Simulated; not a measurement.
# Au2B8H6, a composed functional: a self-consistent calculation at fixed positions

Program: an electronic-structure code (development build), plane waves with its own PAW datasets. The cell is a known structure type with other elements put in, then strained and with its atoms displaced. It was generated, and needn't be a real material.

## Input

Lengths are in Å, energies in eV and positions fractional. Keys for the starting density, mixing and convergence are left out.

```yaml
crystal:
  lattice:
    - [4.620343, -0.010957, -0.00148]
    - [-0.019742, 8.327517, -0.007019]
    - [-0.001311, -0.003451, 4.085798]
  atoms:
    - { symbol: Au, position: [0.25337, 0.756095, 0.285433] }
    - { symbol: Au, position: [0.762171, 0.246203, 0.681739] }
    - { symbol: B, position: [0.529217, 0.248856, 0.04319] }
    - { symbol: B, position: [0.938057, 0.244106, 0.036522] }
    - { symbol: B, position: [0.031375, 0.742121, 0.937741] }
    - { symbol: B, position: [0.440363, 0.769102, 0.943935] }
    - { symbol: H, position: [0.247412, 0.259599, 0.571405] }
    - { symbol: H, position: [0.775285, 0.756463, 0.447654] }
    - { symbol: H, position: [0.24983, 0.012755, 0.156291] }
    - { symbol: H, position: [0.230445, 0.489814, 0.161872] }
    - { symbol: H, position: [0.732234, 0.980581, 0.826373] }
    - { symbol: H, position: [0.7254, 0.52412, 0.830954] }
    - { symbol: B, position: [0.236694, 0.628865, 0.654746] }
    - { symbol: B, position: [0.250817, 0.853594, 0.674161] }
    - { symbol: B, position: [0.747647, 0.358535, 0.342813] }
    - { symbol: B, position: [0.746317, 0.143367, 0.321966] }
kpoints:
  mp_grid: { grid: [4, 2, 5], shift: [0.0, 0.0, 0.0] }
magnetization:
  spin_polarized: false
scf:
  occupations: { method: gaussian, width: 0.0596 }
  lower_state_search: "off"
hamiltonian:
  pseudopotentials: { kind: paw }
  xc: { exchange: b88, correlation: pbe }
basis:
  ecutwfc: 420
```

## Result

- Free energy: -27686.2618 eV per cell, -1730.3914 eV per atom (its zero depends on the PAW datasets)
- Energy extrapolated to zero smearing: -27686.2554 eV per cell
- Valence electrons: 68
- k-points at the start of the run: 22
- Spin: not polarised

Electrons near each atom are the smooth valence density's integral over a sphere (radii in Å: Au 1.40, B 1.15, H 0.66). The spheres may overlap, only waves up to 11 Å⁻¹ are summed, and the values aren't ionic charges.

| Atom | Electrons |
|---|---|
| Au 1 | 19.45 |
| Au 2 | 19.64 |
| B 3 | 3.34 |
| B 4 | 4.09 |
| B 5 | 3.63 |
| B 6 | 4.23 |
| H 7 | 0.48 |
| H 8 | 0.48 |
| H 9 | 0.47 |
| H 10 | 0.46 |
| H 11 | 0.47 |
| H 12 | 0.46 |
| B 13 | 3.25 |
| B 14 | 3.80 |
| B 15 | 3.94 |
| B 16 | 4.00 |

Long-wave Fourier components of the smooth valence density, as its integral over the cell times exp(-iG·r), in electrons:

| h k l | d, Å | Re | Im |
|---|---|---|---|
| 0 1 0 | 8.327 | 1.14 | 0.00 |
| 1 0 0 | 4.620 | 0.92 | -0.06 |
| 0 2 0 | 4.164 | -36.6 | 0.57 |
| 0 0 1 | 4.086 | -5.48 | -0.37 |
| 1 -1 0 | 4.048 | -35.1 | 0.93 |
| 1 1 0 | 4.032 | 34.1 | -1.01 |
| 0 1 -1 | 3.671 | -18.4 | 2.79 |
| 0 1 1 | 3.666 | 19.0 | 2.21 |
| 1 -2 0 | 3.100 | -2.57 | 0.50 |
| 1 2 0 | 3.086 | 0.83 | -0.94 |
| 1 0 -1 | 3.062 | 18.0 | -3.46 |
| 1 0 1 | 3.060 | -18.9 | -1.27 |
| 0 2 -1 | 2.919 | 4.18 | -0.60 |
| 0 2 1 | 2.914 | 6.19 | 0.49 |

This state isn't known to be the ground state.
